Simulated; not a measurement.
# N2CaC, PBEsol: a self-consistent calculation at fixed positions

Program: an electronic-structure code (development build), plane waves with its own PAW datasets. The cell is strained, with displaced atoms. It was generated, and needn't be a real material.

## Input

Lengths are in Å, energies in eV and positions fractional. Keys for the starting density, mixing and convergence are left out.

```yaml
crystal:
  lattice:
    - [1.36428, -3.556728, 0.06861]
    - [-0.011996, 2.070384, -3.115484]
    - [4.416824, 3.53033, -0.064443]
  atoms:
    - { symbol: "N", position: [0.415041, 0.572175, 0.266748] }
    - { symbol: "N", position: [0.574886, 0.426265, 0.731625] }
    - { symbol: Ca, position: [0.99917, 0.001502, 4.5e-05] }
    - { symbol: C, position: [0.495194, 0.49317, 0.499858] }
kpoints:
  mp_grid: { grid: [6, 6, 4], shift: [0.5, 0.0, 0.0] }
magnetization:
  spin_polarized: false
scf:
  occupations: { method: fermi_dirac }
  lower_state_search: "off"
hamiltonian:
  pseudopotentials: { kind: paw }
  xc: pbesol
basis:
  ecutwfc: 420
```

## Result

- Free energy: -2800.7857 eV per cell, -700.1964 eV per atom (its zero depends on the PAW datasets)
- Energy extrapolated to zero smearing: -2800.7857 eV per cell
- Valence electrons: 24
- k-points at the start of the run: 72
- Spin: not polarised

Electrons near each atom are the smooth valence density's integral over a sphere (radii in Å: N 1.02, Ca 1.40, C 1.06). The spheres may overlap, only waves up to 11 Å⁻¹ are summed, and the values aren't ionic charges.

| Atom | Electrons |
|---|---|
| N 1 | 5.32 |
| N 2 | 5.33 |
| Ca 3 | 8.41 |
| C 4 | 5.28 |

Long-wave Fourier components of the smooth valence density, as the integral over the cell of the density times exp(-iG·r), in electrons:

| h k l | d, Å | Re | Im |
|---|---|---|---|
| 0 0 1 | 5.235 | 3.67 | -0.01 |
| 1 -1 -1 | 3.223 | -2.82 | -0.02 |
| 1 0 0 | 3.190 | -2.79 | -0.24 |
| 0 1 0 | 3.075 | -2.81 | -0.18 |
| 1 -1 0 | 3.062 | 11.9 | 0.17 |
| 0 1 1 | 2.977 | 11.4 | 0.07 |
| 1 0 -1 | 2.920 | 11.4 | 0.20 |
| 0 0 2 | 2.618 | 0.70 | -0.06 |
| 1 0 1 | 2.563 | 4.32 | -0.01 |
| 1 -1 -2 | 2.509 | 4.21 | 0.02 |
| 0 1 -1 | 2.414 | 4.28 | 0.02 |
| 1 -1 1 | 2.294 | 6.83 | 0.20 |
| 0 1 2 | 2.277 | 6.90 | -0.04 |
| 1 0 -2 | 2.186 | 6.39 | 0.06 |

This state isn't known to be the ground state.
